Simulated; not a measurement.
# NiRh2S4, HSE06: a self-consistent calculation at fixed positions

Program: an electronic-structure code (development build), plane waves with its own PAW datasets. The cell is a known structure type with other elements put in, then strained and with its atoms displaced. It was generated, and needn't be a real material.

## Input

Lengths are in Å, energies in eV and positions fractional. Keys for the starting density, mixing and convergence are left out.

```yaml
crystal:
  lattice:
    - [0.001683, 3.568275, -0.001726]
    - [6.157683, 0.002897, -0.00049]
    - [-2.869854, 1.785349, -5.306106]
  atoms:
    - { symbol: Ni, position: [0.960327, 0.991133, 0.014831] }
    - { symbol: Rh, position: [0.214702, 0.702848, 0.485627] }
    - { symbol: Rh, position: [0.68567, 0.336331, 0.550477] }
    - { symbol: S, position: [0.307631, 0.003049, 0.299962] }
    - { symbol: S, position: [0.615879, 0.005468, 0.72795] }
    - { symbol: S, position: [0.899672, 0.457433, 0.234081] }
    - { symbol: S, position: [0.111439, 0.542811, 0.769838] }
kpoints:
  mp_grid: { grid: [4, 2, 2], shift: [0, 0, 0] }
magnetization:
  spin_polarized: false
scf:
  occupations: { method: fermi_dirac, width: 0.0699 }
hamiltonian:
  pseudopotentials: { kind: paw }
  xc: hse06
basis:
  ecutwfc: 420
```

## Result

The hybrid ran on the mesh above. Its free energy and density were then corrected to a 5×4×4 mesh, by adding the change that a PBE run showed between the two meshes.

- Free energy: -22259.2108 eV per cell, -3179.8873 eV per atom (its zero depends on the PAW datasets)
- Valence electrons: 76
- k-points at the start of the run: 12
- Spin: not polarised

Electrons near each atom are the smooth valence density's integral over a sphere (radii in Å: Ni 1.38, Rh 1.40, S 1.32). The spheres may overlap, only waves up to 11 Å⁻¹ are summed, and the values aren't ionic charges.

| Atom | Electrons |
|---|---|
| Ni 1 | 17.50 |
| Rh 2 | 16.47 |
| Rh 3 | 16.54 |
| S 4 | 5.27 |
| S 5 | 5.28 |
| S 6 | 5.46 |
| S 7 | 5.65 |

Long-wave Fourier components of the smooth valence density, as its integral over the cell times exp(-iG·r), in electrons:

| h k l | d, Å | Re | Im |
|---|---|---|---|
| 0 1 0 | 5.416 | 4.86 | 2.14 |
| 0 0 1 | 5.306 | -12.9 | 1.84 |
| 0 1 -1 | 5.234 | 21.5 | 2.20 |
| 1 0 1 | 3.383 | 11.7 | 0.86 |
| 1 0 0 | 3.381 | 13.3 | 1.92 |
| 0 1 1 | 3.120 | 23.2 | -3.39 |
| 1 1 0 | 3.088 | 27.3 | 7.52 |
| 1 -1 1 | 3.086 | 27.3 | 7.46 |
| 0 2 -1 | 3.076 | 27.3 | 0.43 |
| 0 1 -2 | 3.016 | 13.5 | 2.67 |
| 0 2 0 | 2.708 | 8.04 | 4.36 |
| 1 1 1 | 2.693 | -10.4 | 1.25 |
| 1 -1 0 | 2.689 | -8.72 | -5.21 |
| 0 0 2 | 2.653 | 22.2 | -5.64 |

This state isn't known to be the ground state.
